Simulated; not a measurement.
# Si4Tb2, PBE: a self-consistent calculation at fixed positions

Program: an electronic-structure code (development build), plane waves with its own PAW datasets. The cell is strained, with displaced atoms. It was generated, and needn't be a real material.

## Input

Lengths are in Å, energies in eV and positions fractional. Keys for the starting density, mixing and convergence are left out.

```yaml
crystal:
  lattice:
    - [3.889546, 0.009789, -4.18572]
    - [-1.955873, 3.383881, -0.018158]
    - [3.930924, -0.011532, 4.2241]
  atoms:
    - { symbol: Si, position: [0.42166, 0.64808, 0.912336], spin: 0.0 }
    - { symbol: Si, position: [0.925566, 0.677774, 0.423782], spin: 0.0 }
    - { symbol: Si, position: [0.084878, 0.348632, 0.588657], spin: 0.0 }
    - { symbol: Si, position: [0.583213, 0.342949, 0.08334], spin: 0.0 }
    - { symbol: Tb, position: [0.999629, 0.009763, 0.01706], spin: 6.0 }
    - { symbol: Tb, position: [0.51381, 0.022347, 0.486963], spin: -6.0 }
kpoints:
  mp_grid: { grid: [4, 5, 4], shift: [0.0, 0.0, 0.0] }
magnetization:
  spin_polarized: true
scf:
  occupations: { method: gaussian, width: 0.0675 }
hamiltonian:
  pseudopotentials: { kind: paw }
  xc: pbe
basis:
  ecutwfc: 420
```

## Result

- Free energy: -22433.6920 eV per cell, -3738.9487 eV per atom (its zero depends on the PAW datasets)
- Energy extrapolated to zero smearing: -22433.6823 eV per cell
- Valence electrons: 54
- k-points at the start of the run: 42
- Spin: collinear
- Total spin moment of the cell: about 0.0 μB

Electrons near each atom are the smooth valence density's integral over a sphere (radii in Å: Si 1.40, Tb 1.40). The spheres may overlap, only waves up to 11 Å⁻¹ are summed, and the values aren't ionic charges. The spin moments are the program's own, from other spheres that don't overlap.

| Atom | Electrons | Spin moment, μB |
|---|---|---|
| Si 1 | 3.83 | 0.00 |
| Si 2 | 3.81 | 0.00 |
| Si 3 | 3.84 | 0.00 |
| Si 4 | 3.81 | 0.00 |
| Tb 5 | 16.83 | 5.82 |
| Tb 6 | 16.84 | -5.82 |

Long-wave Fourier components of the smooth valence density, as its integral over the cell times exp(-iG·r), in electrons:

| h k l | d, Å | Re | Im |
|---|---|---|---|
| 0 0 1 | 5.289 | -0.09 | -2.75 |
| 1 0 0 | 5.258 | 0.07 | 1.33 |
| 1 0 -1 | 4.205 | 19.8 | -0.74 |
| 0 1 -1 | 3.557 | 0.10 | 3.49 |
| 1 -1 0 | 3.532 | 0.23 | 0.11 |
| 1 -1 1 | 3.386 | 22.5 | 1.19 |
| 1 0 1 | 3.385 | 22.0 | -1.27 |
| 0 1 0 | 3.383 | 21.8 | -2.47 |
| 0 1 -2 | 2.652 | 21.4 | -1.53 |
| 0 0 2 | 2.644 | 21.7 | -0.55 |
| 1 1 -1 | 2.643 | 21.7 | -2.70 |
| 1 -1 -1 | 2.630 | 22.0 | 1.47 |
| 2 0 0 | 2.629 | 21.9 | -1.80 |
| 2 -1 0 | 2.623 | 21.6 | 0.32 |

This state isn't known to be the ground state. An open f shell has many self-consistent states, and a run often ends in a higher one.
